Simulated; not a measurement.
# BeSb, a composed functional: a self-consistent calculation at fixed positions

Program: an electronic-structure code (development build), plane waves with its own PAW datasets. The cell is a known structure type with other elements put in, then strained and with its atoms displaced. It was generated, and needn't be a real material.

## Input

Lengths are in Å, energies in eV and positions fractional. Keys for the starting density, mixing and convergence are left out.

```yaml
crystal:
  lattice:
    - [0.002013, 2.678118, 2.622157]
    - [2.672987, 0.000958, 2.623212]
    - [2.580376, 2.586562, 0.093569]
  atoms:
    - { symbol: Be, position: [0.991682, 0.997254, 0.00555] }
    - { symbol: Sb, position: [0.496825, 0.524005, 0.496574] }
kpoints:
  mp_grid: { grid: [6, 6, 6], shift: [0.0, 0.5, 0.0] }
magnetization:
  spin_polarized: false
scf:
  occupations: { method: fermi_dirac }
  lower_state_search: "off"
hamiltonian:
  pseudopotentials: { kind: paw }
  xc: { exchange: r2scan, correlation: pbesol }
basis:
  ecutwfc: 500
```

## Result

- Free energy: -6601.3111 eV per cell, -3300.6555 eV per atom (its zero depends on the PAW datasets)
- Energy extrapolated to zero smearing: -6601.2997 eV per cell
- Valence electrons: 17
- k-points at the start of the run: 108
- Spin: not polarised

Electrons near each atom are the smooth valence density's integral over a sphere (radii in Å: Be 1.31, Sb 1.40). The spheres may overlap, only waves up to 11 Å⁻¹ are summed, and the values aren't ionic charges.

| Atom | Electrons |
|---|---|
| Be 1 | 1.80 |
| Sb 2 | 13.20 |

Long-wave Fourier components of the smooth valence density, as its integral over the cell times exp(-iG·r), in electrons:

| h k l | d, Å | Re | Im |
|---|---|---|---|
| 1 1 1 | 3.052 | -8.40 | 1.02 |
| 0 1 0 | 3.048 | -8.36 | 1.39 |
| 1 0 0 | 3.046 | -8.44 | -0.15 |
| 0 0 1 | 2.908 | -8.17 | -0.21 |
| 1 0 1 | 2.629 | 8.18 | 0.33 |
| 0 1 1 | 2.623 | 8.11 | -1.00 |
| 1 1 0 | 2.573 | 7.91 | -0.96 |
| 1 -1 0 | 1.891 | 5.31 | 0.91 |
| 2 1 1 | 1.874 | 5.27 | -0.47 |
| 1 2 1 | 1.872 | 5.12 | -1.36 |
| 1 1 2 | 1.825 | 5.15 | -0.45 |
| 0 1 -1 | 1.806 | 5.00 | -0.87 |
| 1 0 -1 | 1.804 | 5.06 | -0.01 |
| 2 0 1 | 1.609 | -4.44 | -0.27 |

This state isn't known to be the ground state.
